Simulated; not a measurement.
# Li4RuSi2Se8, a composed functional: a self-consistent calculation at fixed positions

Program: an electronic-structure code (development build), plane waves with its own PAW datasets. The cell is a crystal's, with a point defect. It was generated, and needn't be a real material.

## Input

Lengths are in Å, energies in eV and positions fractional. Keys for the starting density, mixing and convergence are left out.

```yaml
crystal:
  lattice:
    - [6.409102, -0.101951, -0.076967]
    - [-0.106735, 6.48015, 0.030583]
    - [-0.105699, 0.036894, 8.074686]
  atoms:
    - { symbol: Li, position: [0.059283, 0.852182, 0.890999] }
    - { symbol: Li, position: [0.535979, 0.145613, 0.401224] }
    - { symbol: Li, position: [0.528288, 0.68842, 0.126975] }
    - { symbol: Li, position: [0.055199, 0.319866, 0.60225] }
    - { symbol: Ru, position: [0.512985, 0.671676, 0.651451] }
    - { symbol: Si, position: [0.017486, 0.831218, 0.389806] }
    - { symbol: Si, position: [0.541932, 0.176583, 0.915033] }
    - { symbol: Se, position: [0.630634, 0.358194, 0.657703] }
    - { symbol: Se, position: [0.151374, 0.644911, 0.142493] }
    - { symbol: Se, position: [0.62668, 0.844345, 0.864036] }
    - { symbol: Se, position: [0.110304, 0.131423, 0.374609] }
    - { symbol: Se, position: [0.652025, 0.820668, 0.370964] }
    - { symbol: Se, position: [0.168192, 0.189889, 0.92483] }
    - { symbol: Se, position: [0.156557, 0.683582, 0.620671] }
    - { symbol: Se, position: [0.65499, 0.340457, 0.138411] }
kpoints:
  mp_grid: { grid: [3, 3, 3], shift: [0.0, 0.5, 0.0] }
magnetization:
  spin_polarized: false
scf:
  occupations: { method: fermi_dirac }
  lower_state_search: "off"
hamiltonian:
  pseudopotentials: { kind: paw }
  xc: { exchange: { rpw86: 0.81, rpbe: 0.19 }, correlation: lda }
basis:
  ecutwfc: 420
```

## Result

- Free energy: -52411.3203 eV per cell, -3494.0880 eV per atom (its zero depends on the PAW datasets)
- Energy extrapolated to zero smearing: -52411.1933 eV per cell
- Valence electrons: 164
- k-points at the start of the run: 14
- Spin: not polarised

Electrons near each atom are the smooth valence density's integral over a sphere (radii in Å: Li 1.40, Ru 1.40, Si 1.40, Se 1.40). The spheres may overlap, only waves up to 11 Å⁻¹ are summed, and the values aren't ionic charges.

| Atom | Electrons |
|---|---|
| Li 1 | 2.91 |
| Li 2 | 2.89 |
| Li 3 | 3.16 |
| Li 4 | 2.88 |
| Ru 5 | 15.60 |
| Si 6 | 3.92 |
| Si 7 | 3.58 |
| Se 8 | 15.34 |
| Se 9 | 14.98 |
| Se 10 | 15.48 |
| Se 11 | 15.38 |
| Se 12 | 15.19 |
| Se 13 | 15.03 |
| Se 14 | 15.36 |
| Se 15 | 15.15 |

Long-wave Fourier components of the smooth valence density, as its integral over the cell times exp(-iG·r), in electrons:

| h k l | d, Å | Re | Im |
|---|---|---|---|
| 0 0 1 | 8.073 | -6.23 | 7.49 |
| 0 1 0 | 6.477 | -5.08 | 14.5 |
| 1 0 0 | 6.405 | -15.8 | -0.43 |
| 1 0 -1 | 5.079 | 1.57 | 13.9 |
| 0 1 1 | 5.074 | -6.22 | -20.1 |
| 0 1 -1 | 5.031 | 8.59 | -6.56 |
| 1 0 1 | 4.958 | 0.91 | -19.1 |
| 1 -1 0 | 4.630 | 8.37 | 8.55 |
| 1 1 0 | 4.483 | 9.38 | -11.4 |
| 1 -1 -1 | 4.059 | 1.32 | -7.14 |
| 0 0 2 | 4.036 | -5.31 | -8.92 |
| 1 -1 1 | 3.975 | -9.36 | -2.17 |
| 1 1 -1 | 3.938 | -14.7 | 3.83 |
| 1 1 1 | 3.900 | -2.65 | 6.93 |

This state isn't known to be the ground state.
